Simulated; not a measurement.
# Ge2Mn4O8, PBE +U: a self-consistent calculation at fixed positions

Program: an electronic-structure code (development build), plane waves with its own PAW datasets. The cell is a known structure type with other elements put in, at an estimated volume. It was generated, and needn't be a real material.

## Input

Lengths are in Å, energies in eV and positions fractional. Keys for the starting density, mixing and convergence are left out.

```yaml
crystal:
  lattice:
    - [0.0, 3.93870213, 3.93870213]
    - [3.93870213, 0.0, 3.93870213]
    - [3.93870213, 3.93870213, 0.0]
  atoms:
    - { symbol: Ge, position: [0.125, 0.125, 0.125] }
    - { symbol: Ge, position: [0.875, 0.875, 0.875] }
    - { symbol: Mn, position: [0.5, 0.5, 0.5] }
    - { symbol: Mn, position: [0.0, 0.5, 0.5] }
    - { symbol: Mn, position: [0.5, 0.5, 0.0] }
    - { symbol: Mn, position: [0.5, 0.0, 0.5] }
    - { symbol: O, position: [0.2441, 0.2441, 0.2441] }
    - { symbol: O, position: [0.2323, 0.7559, 0.7559] }
    - { symbol: O, position: [0.2441, 0.2441, 0.7677] }
    - { symbol: O, position: [0.7559, 0.2323, 0.7559] }
    - { symbol: O, position: [0.7677, 0.2441, 0.2441] }
    - { symbol: O, position: [0.7559, 0.7559, 0.7559] }
    - { symbol: O, position: [0.2441, 0.7677, 0.2441] }
    - { symbol: O, position: [0.7559, 0.7559, 0.2323] }
kpoints:
  mp_grid: { grid: [4, 4, 4], shift: [0.0, 0.0, 0.0] }
magnetization:
  spin_polarized: true
scf:
  occupations: { method: cold, width: 0.0361 }
hamiltonian:
  pseudopotentials: { kind: paw }
  xc: pbe
  hubbard:
    projectors: all-electron-ortho-atomic
    sites: [{ species: Mn, l: d, u_eff: 3.04 }]
basis:
  ecutwfc: 420
```

## Result

- Free energy: -28714.5208 eV per cell, -2051.0372 eV per atom (its zero depends on the PAW datasets)
- Energy extrapolated to zero smearing: -28714.5208 eV per cell
- Valence electrons: 136
- k-points at the start of the run: 36 (the crystal's symmetry wasn't imposed)
- Spin: collinear
- Total spin moment of the cell: about 0.0 μB

Electrons near each atom are the smooth valence density's integral over a sphere (radii in Å: Ge 1.40, Mn 1.40, O 0.95). The spheres may overlap, only waves up to 11 Å⁻¹ are summed, and the values aren't ionic charges. The spin moments are the program's own, from other spheres that don't overlap.

| Atom | Electrons | Spin moment, μB |
|---|---|---|
| Ge 1 | 17.00 | 0.00 |
| Ge 2 | 17.00 | 0.00 |
| Mn 3 | 15.16 | 3.96 |
| Mn 4 | 15.16 | -3.96 |
| Mn 5 | 15.16 | -3.96 |
| Mn 6 | 15.16 | 3.96 |
| O 7 | 6.04 | -0.04 |
| O 8 | 6.04 | 0.04 |
| O 9 | 6.04 | 0.04 |
| O 10 | 6.04 | -0.04 |
| O 11 | 6.04 | 0.04 |
| O 12 | 6.04 | -0.04 |
| O 13 | 6.04 | -0.04 |
| O 14 | 6.04 | 0.04 |

Long-wave Fourier components of the smooth valence density, as its integral over the cell times exp(-iG·r), in electrons:

| h k l | d, Å | Re | Im |
|---|---|---|---|
| 0 0 1 | 4.548 | -6.36 | 0.00 |
| 0 1 0 | 4.548 | -6.36 | 0.00 |
| 1 0 0 | 4.548 | -6.36 | 0.00 |
| 1 1 1 | 4.548 | 6.36 | 0.00 |
| 0 1 -1 | 2.785 | 18.3 | 0.00 |
| 1 0 -1 | 2.785 | 18.3 | 0.00 |
| 1 1 2 | 2.785 | -18.3 | 0.00 |
| 1 2 1 | 2.785 | -18.3 | 0.00 |
| 1 -1 0 | 2.785 | 18.3 | 0.00 |
| 2 1 1 | 2.785 | -18.3 | 0.00 |
| 0 1 2 | 2.375 | -30.1 | 0.00 |
| 0 2 1 | 2.375 | -30.1 | 0.00 |
| 1 0 2 | 2.375 | -30.1 | 0.00 |
| 1 1 -1 | 2.375 | 30.1 | 0.00 |

This state isn't known to be the ground state.
